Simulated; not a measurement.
# C4BH7, r2SCAN: a self-consistent calculation at fixed positions

Program: an electronic-structure code (development build), plane waves with its own PAW datasets. The system is an isolated atom, molecule or cluster in a periodic box.

## Input

Lengths are in Å, energies in eV and positions fractional. Keys for the starting density, mixing and convergence are left out.

```yaml
crystal:
  lattice:
    - [13.672242, 0.0, 0.0]
    - [0.0, 14.382066, 0.0]
    - [0.0, 0.0, 17.404455]
  atoms:
    - { symbol: C, position: [0.475351634, 0.419280775, 0.573596382] }
    - { symbol: C, position: [0.503895208, 0.470039794, 0.497288037] }
    - { symbol: C, position: [0.535811563, 0.502819057, 0.442509234] }
    - { symbol: B, position: [0.56790649, 0.559377196, 0.365262049] }
    - { symbol: C, position: [0.453777902, 0.492891721, 0.637648546] }
    - { symbol: H, position: [0.528436651, 0.372026844, 0.592876656] }
    - { symbol: H, position: [0.409605946, 0.37829206, 0.560294616] }
    - { symbol: H, position: [0.552646371, 0.532031639, 0.307422124] }
    - { symbol: H, position: [0.608658592, 0.627973156, 0.373176647] }
    - { symbol: H, position: [0.51001551, 0.537580076, 0.638048646] }
    - { symbol: H, position: [0.391341408, 0.522768694, 0.624154015] }
    - { symbol: H, position: [0.448954157, 0.457293435, 0.692577876] }
kpoints:
  mp_grid: { grid: [1, 1, 1], shift: [0.0, 0.0, 0.0] }
magnetization:
  spin_polarized: false
scf:
  occupations: { method: fermi_dirac }
  lower_state_search: "off"
hamiltonian:
  pseudopotentials: { kind: paw }
  xc: r2scan
basis:
  ecutwfc: 500
```

## Result

- Free energy: -1272.1345 eV per cell, -106.0112 eV per atom (its zero depends on the PAW datasets)
- Energy extrapolated to zero smearing: -1272.1345 eV per cell
- Valence electrons: 26
- k-points at the start of the run: 1
- Spin: not polarised

Electrons near each atom are the smooth valence density's integral over a sphere (radii in Å: C 1.06, B 1.15, H 0.66). The spheres may overlap, only waves up to 11 Å⁻¹ are summed, and the values aren't ionic charges.

| Atom | Electrons |
|---|---|
| C 1 | 4.56 |
| C 2 | 4.61 |
| C 3 | 4.61 |
| B 4 | 3.31 |
| C 5 | 4.82 |
| H 6 | 0.93 |
| H 7 | 0.87 |
| H 8 | 0.88 |
| H 9 | 0.84 |
| H 10 | 1.00 |
| H 11 | 1.03 |
| H 12 | 0.89 |

Long-wave Fourier components of the smooth valence density, as its integral over the cell times exp(-iG·r), in electrons:

| h k l | d, Å | Re | Im |
|---|---|---|---|
| 0 0 1 | 17.404 | -20.1 | 2.67 |
| 0 1 0 | 14.382 | -23.7 | -2.01 |
| 1 0 0 | 13.672 | -24.0 | 0.20 |
| 0 1 1 | 11.087 | 21.2 | -0.28 |
| 0 1 -1 | 11.087 | 15.3 | 4.72 |
| 1 0 1 | 10.752 | 22.5 | -2.82 |
| 1 0 -1 | 10.752 | 14.9 | 2.50 |
| 1 1 0 | 9.909 | 20.5 | 2.04 |
| 1 -1 0 | 9.909 | 23.4 | -2.19 |
| 0 0 2 | 8.702 | 7.44 | -3.74 |
| 1 1 1 | 8.611 | -22.0 | 0.76 |
| 1 1 -1 | 8.611 | -9.91 | -5.02 |
| 1 -1 1 | 8.611 | -18.8 | 4.36 |
| 1 -1 -1 | 8.611 | -17.4 | 0.34 |

This state isn't known to be the ground state.
